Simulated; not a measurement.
# Ge6Mn6Lu, a composed functional: a self-consistent calculation at fixed positions

Program: an electronic-structure code (development build), plane waves with its own PAW datasets. The cell is strained, with displaced atoms. It was generated, and needn't be a real material.

## Input

Lengths are in Å, energies in eV and positions fractional. Keys for the starting density, mixing and convergence are left out.

```yaml
crystal:
  lattice:
    - [2.53561, 4.503496, 0.097409]
    - [-2.581004, 4.529705, 0.010181]
    - [0.136153, 0.096957, 8.112973]
  atoms:
    - { symbol: Ge, position: [0.991741, 0.018839, 0.162835] }
    - { symbol: Ge, position: [0.986847, 0.014036, 0.852023] }
    - { symbol: Ge, position: [0.31174, 0.357472, 0.995637] }
    - { symbol: Ge, position: [0.670362, 0.685838, 0.99498] }
    - { symbol: Mn, position: [0.498965, 0.498574, 0.249449] }
    - { symbol: Mn, position: [0.520684, 0.983417, 0.251537] }
    - { symbol: Mn, position: [0.994442, 0.537757, 0.248746] }
    - { symbol: Mn, position: [0.017996, 0.494532, 0.744011] }
    - { symbol: Mn, position: [0.483854, 0.979069, 0.730015] }
    - { symbol: Mn, position: [0.50349, 0.513029, 0.745156] }
    - { symbol: Lu, position: [0.011577, 0.006639, 0.506835] }
    - { symbol: Ge, position: [0.360897, 0.283233, 0.500906] }
    - { symbol: Ge, position: [0.62514, 0.698796, 0.5019] }
kpoints:
  mp_grid: { grid: [4, 4, 3], shift: [0.5, 0.0, 0.5] }
magnetization:
  spin_polarized: false
scf:
  occupations: { method: methfessel_paxton, width: 0.0113 }
  lower_state_search: "off"
hamiltonian:
  pseudopotentials: { kind: paw }
  xc: { exchange: r2scan, correlation: pbe }
basis:
  ecutwfc: 500
```

## Result

- Free energy: -63973.9417 eV per cell, -4921.0724 eV per atom (its zero depends on the PAW datasets)
- Energy extrapolated to zero smearing: -63973.9418 eV per cell
- Valence electrons: 199
- k-points at the start of the run: 24
- Spin: not polarised

Electrons near each atom are the smooth valence density's integral over a sphere (radii in Å: Ge 1.40, Mn 1.40, Lu 1.40). The spheres may overlap, only waves up to 11 Å⁻¹ are summed, and the values aren't ionic charges.

| Atom | Electrons |
|---|---|
| Ge 1 | 13.11 |
| Ge 2 | 13.05 |
| Ge 3 | 13.10 |
| Ge 4 | 13.14 |
| Mn 5 | 14.81 |
| Mn 6 | 14.93 |
| Mn 7 | 14.83 |
| Mn 8 | 14.85 |
| Mn 9 | 15.08 |
| Mn 10 | 14.88 |
| Lu 11 | 22.99 |
| Ge 12 | 13.45 |
| Ge 13 | 13.58 |

Long-wave Fourier components of the smooth valence density, as its integral over the cell times exp(-iG·r), in electrons:

| h k l | d, Å | Re | Im |
|---|---|---|---|
| 0 0 1 | 8.108 | -11.5 | 1.21 |
| 1 1 0 | 4.515 | -6.10 | -3.63 |
| 0 1 0 | 4.471 | 0.91 | 4.43 |
| 1 0 0 | 4.430 | -6.95 | -1.62 |
| 0 0 2 | 4.054 | -16.3 | -4.78 |
| 1 1 1 | 3.986 | -0.34 | 4.33 |
| 1 0 1 | 3.957 | 3.80 | 2.42 |
| 0 1 -1 | 3.945 | -15.1 | 1.71 |
| 1 1 -1 | 3.905 | -11.5 | 4.41 |
| 0 1 1 | 3.886 | -12.3 | 0.72 |
| 1 0 -1 | 3.822 | -4.09 | 2.75 |
| 1 0 2 | 3.054 | 8.40 | -1.37 |
| 1 1 2 | 3.053 | 7.63 | -0.42 |
| 0 1 -2 | 3.030 | 16.0 | -2.20 |

This state isn't known to be the ground state.
